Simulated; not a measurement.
# Sb2Na2Ti2O, PBE with spin-orbit coupling: a self-consistent calculation at fixed positions

Program: an electronic-structure code (development build), plane waves with its own PAW datasets. The cell is strained, with displaced atoms. It was generated, and needn't be a real material.

## Input

Lengths are in Å, energies in eV and positions fractional. Keys for the starting density, mixing and convergence are left out.

```yaml
crystal:
  lattice:
    - [-0.066103, 4.342402, -0.025528]
    - [4.254575, -0.066103, -0.025811]
    - [2.145696, 2.189045, -8.273151]
  atoms:
    - { symbol: Sb, position: [0.094154, 0.169949, 0.769821] }
    - { symbol: Sb, position: [0.921565, 0.815677, 0.223014] }
    - { symbol: Na, position: [0.348487, 0.353107, 0.342963] }
    - { symbol: Na, position: [0.713836, 0.644598, 0.657625] }
    - { symbol: Ti, position: [0.454944, 0.983105, 0.021779], spin: 1, spin_axis: [0.2432, 0.24811, -0.93771] }
    - { symbol: Ti, position: [0.978429, 0.520814, 0.972833], spin: 1, spin_axis: [0.2432, 0.24811, -0.93771] }
    - { symbol: O, position: [0.450359, 0.446783, 0.027071] }
kpoints:
  mp_grid: { grid: [4, 5, 3], shift: [0.5, 0.0, 0.5] }
magnetization:
  noncollinear: true
  spin_orbit: true
scf:
  occupations: { method: gaussian, width: 0.0504 }
hamiltonian:
  pseudopotentials: { kind: paw_fr }
  xc: pbe
basis:
  ecutwfc: 420
```

## Result

- Free energy: -21517.1181 eV per cell, -3073.8740 eV per atom (its zero depends on the PAW datasets)
- Energy extrapolated to zero smearing: -21517.1169 eV per cell
- Valence electrons: 78
- k-points at the start of the run: 60
- Spin: spinor wavefunctions
- Total spin moment of the cell: about (0.2, 0.6, -0.2) μB

Electrons near each atom are the smooth valence density's integral over a sphere (radii in Å: Sb 1.40, Na 1.40, Ti 1.40, O 0.95). The spheres may overlap, only waves up to 11 Å⁻¹ are summed, and the values aren't ionic charges. The spin moments are the program's own, under a smooth weight round each atom that overlaps its neighbours', so an atom can show some of a neighbour's spin and they needn't add up to the total.

| Atom | Electrons | Spin moment (x, y, z), μB |
|---|---|---|
| Sb 1 | 13.34 | 0.00, 0.00, 0.00 |
| Sb 2 | 13.36 | 0.00, 0.00, 0.00 |
| Na 3 | 8.29 | 0.00, 0.00, 0.00 |
| Na 4 | 8.30 | 0.00, 0.00, 0.00 |
| Ti 5 | 11.08 | 0.04, 0.14, -0.05 |
| Ti 6 | 10.95 | 0.08, 0.28, -0.10 |
| O 7 | 5.65 | 0.01, 0.02, -0.01 |

Long-wave Fourier components of the smooth valence density, as its integral over the cell times exp(-iG·r), in electrons:

| h k l | d, Å | Re | Im |
|---|---|---|---|
| 0 0 1 | 8.247 | 22.3 | -0.52 |
| 1 0 1 | 4.210 | 1.08 | 1.88 |
| 1 0 0 | 4.185 | 8.63 | -2.66 |
| 0 1 1 | 4.131 | 11.3 | -0.05 |
| 0 0 2 | 4.123 | -5.38 | -2.09 |
| 0 1 0 | 4.106 | -4.04 | 0.81 |
| 1 0 2 | 3.427 | -5.29 | 1.02 |
| 1 0 -1 | 3.386 | 2.49 | -7.91 |
| 0 1 2 | 3.385 | 5.66 | -3.21 |
| 0 1 -1 | 3.344 | -6.18 | 1.71 |
| 1 -1 0 | 3.086 | 18.1 | -7.52 |
| 1 1 1 | 2.992 | 20.1 | -3.22 |
| 1 -1 -1 | 2.890 | -7.47 | -1.68 |
| 1 -1 1 | 2.890 | -20.7 | -2.76 |

This state isn't known to be the ground state.
